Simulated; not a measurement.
# Cu2P2, PBE +U: a self-consistent calculation at fixed positions

Program: an electronic-structure code (development build), plane waves with its own PAW datasets. The cell is a known structure type with other elements put in, at an estimated volume. It was generated, and needn't be a real material.

## Input

Lengths are in Å, energies in eV and positions fractional. Keys for the starting density, mixing and convergence are left out.

```yaml
crystal:
  lattice:
    - [2.44112288, 2.44112288, 0.0]
    - [-2.44112288, 2.44112288, 0.0]
    - [0.0, 0.0, 4.88224577]
  atoms:
    - { symbol: Cu, position: [0.0, 0.0, 0.0], spin: 2.0 }
    - { symbol: Cu, position: [0.5, 0.5, 0.5], spin: 2.0 }
    - { symbol: P, position: [0.0, 0.0, 0.5] }
    - { symbol: P, position: [0.5, 0.5, 0.0] }
kpoints:
  mp_grid: { grid: [5, 5, 4], shift: [0.5, 0.5, 0.0] }
magnetization:
  spin_polarized: true
scf:
  occupations: { method: fermi_dirac }
hamiltonian:
  pseudopotentials: { kind: paw }
  xc: pbe
  hubbard:
    projectors: all-electron-ortho-atomic
    sites: [{ species: Cu, l: d, u_eff: 6.13 }]
basis:
  ecutwfc: 420
```

## Result

- Free energy: -14759.0310 eV per cell, -3689.7577 eV per atom (its zero depends on the PAW datasets)
- Energy extrapolated to zero smearing: -14758.9979 eV per cell
- Valence electrons: 48
- k-points at the start of the run: 18
- Spin: collinear, with every site's spin moment under 0.01 μB

Electrons near each atom are the smooth valence density's integral over a sphere (radii in Å: Cu 1.40, P 1.39). The spheres may overlap, only waves up to 11 Å⁻¹ are summed, and the values aren't ionic charges.

| Atom | Electrons |
|---|---|
| Cu 1 | 18.78 |
| Cu 2 | 18.78 |
| P 3 | 4.53 |
| P 4 | 4.53 |

Long-wave Fourier components of the smooth valence density, as its integral over the cell times exp(-iG·r), in electrons:

| h k l | d, Å | Re | Im |
|---|---|---|---|
| 0 1 1 | 2.819 | 25.4 | 0.00 |
| 0 1 -1 | 2.819 | 25.4 | 0.00 |
| 1 0 1 | 2.819 | 25.4 | 0.00 |
| 1 0 -1 | 2.819 | 25.4 | 0.00 |
| 0 0 2 | 2.441 | 28.0 | 0.00 |
| 1 1 0 | 2.441 | 28.0 | 0.00 |
| 1 -1 0 | 2.441 | 28.0 | 0.00 |
| 1 1 2 | 1.726 | 20.0 | 0.00 |
| 1 1 -2 | 1.726 | 20.0 | 0.00 |
| 1 -1 2 | 1.726 | 20.0 | 0.00 |
| 1 -1 -2 | 1.726 | 20.0 | 0.00 |
| 0 2 0 | 1.726 | 20.0 | 0.00 |
| 2 0 0 | 1.726 | 20.0 | 0.00 |
| 0 1 3 | 1.472 | 17.2 | 0.00 |

This state isn't known to be the ground state.
